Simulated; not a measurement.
# VRh3, a composed functional: a self-consistent calculation at fixed positions

Program: an electronic-structure code (development build), plane waves with its own PAW datasets. The cell is a known structure type with other elements put in, at an estimated volume. It was generated, and needn't be a real material.

## Input

Lengths are in Å, energies in eV and positions fractional. Keys for the starting density, mixing and convergence are left out.

```yaml
crystal:
  lattice:
    - [0.0, 0.0, 4.639182]
    - [2.654793, 0.0, 0.0]
    - [1.327396, 4.318334, -2.319591]
  atoms:
    - { symbol: V, position: [0.981, 0.0, 0.0] }
    - { symbol: Rh, position: [0.5, 0.5, 0.0] }
    - { symbol: Rh, position: [0.062, 0.2455, 0.509] }
    - { symbol: Rh, position: [0.553, 0.7545, 0.491] }
kpoints:
  mp_grid: { grid: [5, 7, 4], shift: [0.5, 0.0, 0.0] }
magnetization:
  spin_polarized: false
scf:
  occupations: { method: fermi_dirac }
  lower_state_search: "off"
hamiltonian:
  pseudopotentials: { kind: paw }
  xc: { exchange: r2scan, correlation: pbesol }
basis:
  ecutwfc: 500
```

## Result

- Free energy: -22191.2813 eV per cell, -5547.8203 eV per atom (its zero depends on the PAW datasets)
- Energy extrapolated to zero smearing: -22191.2090 eV per cell
- Valence electrons: 64
- k-points at the start of the run: 71
- Spin: not polarised

Electrons near each atom are the smooth valence density's integral over a sphere (radii in Å: V 1.40, Rh 1.40). The spheres may overlap, only waves up to 11 Å⁻¹ are summed, and the values aren't ionic charges.

| Atom | Electrons |
|---|---|
| V 1 | 12.44 |
| Rh 2 | 16.62 |
| Rh 3 | 16.59 |
| Rh 4 | 16.59 |

Long-wave Fourier components of the smooth valence density, as the integral over the cell of the density times exp(-iG·r), in electrons:

| h k l | d, Å | Re | Im |
|---|---|---|---|
| 0 0 1 | 4.318 | -3.15 | 0.00 |
| 1 0 0 | 4.087 | -3.42 | 0.51 |
| 1 0 -1 | 4.087 | -3.42 | 0.51 |
| 0 1 0 | 2.538 | -1.40 | 0.00 |
| 0 1 1 | 2.538 | -1.40 | 0.00 |
| 1 0 1 | 2.446 | -1.30 | 2.24 |
| 1 0 -2 | 2.446 | -1.30 | 2.24 |
| 2 0 -1 | 2.320 | 2.32 | 12.4 |
| 1 -1 -1 | 2.304 | 8.90 | -14.4 |
| 1 1 0 | 2.304 | 8.90 | -14.4 |
| 0 0 2 | 2.159 | 28.4 | 0.00 |
| 2 0 0 | 2.043 | 22.8 | -7.70 |
| 2 0 -2 | 2.043 | 22.8 | -7.70 |
| 1 1 1 | 2.033 | 17.3 | 13.4 |

This state isn't known to be the ground state.
